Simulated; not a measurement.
# O3Cr2K2, r2SCAN +U with spin-orbit coupling: a self-consistent calculation at fixed positions

Program: an electronic-structure code (development build), plane waves with its own PAW datasets. The cell is a known structure type with other elements put in, at an estimated volume. It was generated, and needn't be a real material.

## Input

Lengths are in Å, energies in eV and positions fractional. Keys for the starting density, mixing and convergence are left out.

```yaml
crystal:
  lattice:
    - [2.812176, 1.623611, 4.47593]
    - [-2.812176, 1.623611, 4.47593]
    - [0.0, -3.247223, 4.47593]
  atoms:
    - { symbol: O, position: [0.0, 0.0, 0.5] }
    - { symbol: O, position: [0.5, 0.0, 0.0] }
    - { symbol: O, position: [0.0, 0.5, 0.0] }
    - { symbol: Cr, position: [0.24013, 0.24013, 0.24013], spin: 3, spin_axis: [0.0, -0.58723, 0.80942] }
    - { symbol: Cr, position: [0.75987, 0.75987, 0.75987], spin: 3, spin_axis: [0.0, -0.58723, 0.80942] }
    - { symbol: K, position: [0.0, 0.0, 0.0] }
    - { symbol: K, position: [0.5, 0.5, 0.5] }
kpoints:
  mp_grid: { grid: [4, 4, 4], shift: [0.0, 0.0, 0.0] }
magnetization:
  noncollinear: true
  spin_orbit: true
scf:
  occupations: { method: cold, width: 0.0908 }
hamiltonian:
  pseudopotentials: { kind: paw_fr }
  xc: r2scan
  hubbard:
    projectors: all-electron-ortho-atomic
    sites: [{ species: Cr, l: d, u_eff: 6.2 }]
basis:
  ecutwfc: 500
```

## Result

- Free energy: -11548.5113 eV per cell, -1649.7873 eV per atom (its zero depends on the PAW datasets)
- Energy extrapolated to zero smearing: -11548.5125 eV per cell
- Valence electrons: 64
- k-points at the start of the run: 64 (the crystal's symmetry wasn't imposed)
- Spin: spinor wavefunctions
- Total spin moment of the cell: about (0.0, -4.7, 6.5) μB

Electrons near each atom are the smooth valence density's integral over a sphere (radii in Å: O 0.95, Cr 1.40, K 1.40). The spheres may overlap, only waves up to 11 Å⁻¹ are summed, and the values aren't ionic charges. The spin moments are the program's own, under a smooth weight round each atom that overlaps its neighbours', so an atom can show some of a neighbour's spin and they needn't add up to the total.

| Atom | Electrons | Spin moment (x, y, z), μB |
|---|---|---|
| O 1 | 5.74 | 0.00, -0.15, 0.21 |
| O 2 | 5.74 | 0.00, -0.15, 0.21 |
| O 3 | 5.74 | 0.00, -0.15, 0.21 |
| Cr 4 | 13.72 | 0.00, -1.92, 2.65 |
| Cr 5 | 13.72 | 0.00, -1.92, 2.65 |
| K 6 | 7.91 | 0.00, -0.02, 0.03 |
| K 7 | 7.89 | 0.00, -0.03, 0.04 |

Eigenvalues of the Hubbard occupation matrices (spin and orbital together):

- Cr 4 3d: 0.04 0.05 0.05 0.10 0.11 0.31 0.91 0.95 0.98 0.98
- Cr 5 3d: 0.04 0.05 0.05 0.10 0.11 0.33 0.89 0.95 0.98 0.98

Long-wave Fourier components of the smooth valence density, as its integral over the cell times exp(-iG·r), in electrons:

| h k l | d, Å | Re | Im |
|---|---|---|---|
| 0 0 1 | 4.579 | 7.01 | 0.01 |
| 0 1 0 | 4.579 | 7.00 | 0.00 |
| 1 0 0 | 4.579 | 7.00 | 0.00 |
| 1 1 1 | 4.476 | -20.8 | 0.00 |
| 1 1 0 | 3.943 | -14.1 | -0.07 |
| 0 1 1 | 3.943 | -14.1 | 0.04 |
| 1 0 1 | 3.943 | -14.1 | 0.04 |
| 0 1 -1 | 2.812 | 23.0 | 0.08 |
| 1 0 -1 | 2.812 | 23.0 | 0.08 |
| 1 -1 0 | 2.812 | 23.0 | 0.00 |
| 1 1 2 | 2.764 | 22.1 | -0.10 |
| 1 2 1 | 2.764 | 22.1 | 0.05 |
| 2 1 1 | 2.764 | 22.1 | 0.05 |
| 1 1 -1 | 2.396 | -10.4 | -0.09 |

This state isn't known to be the ground state.
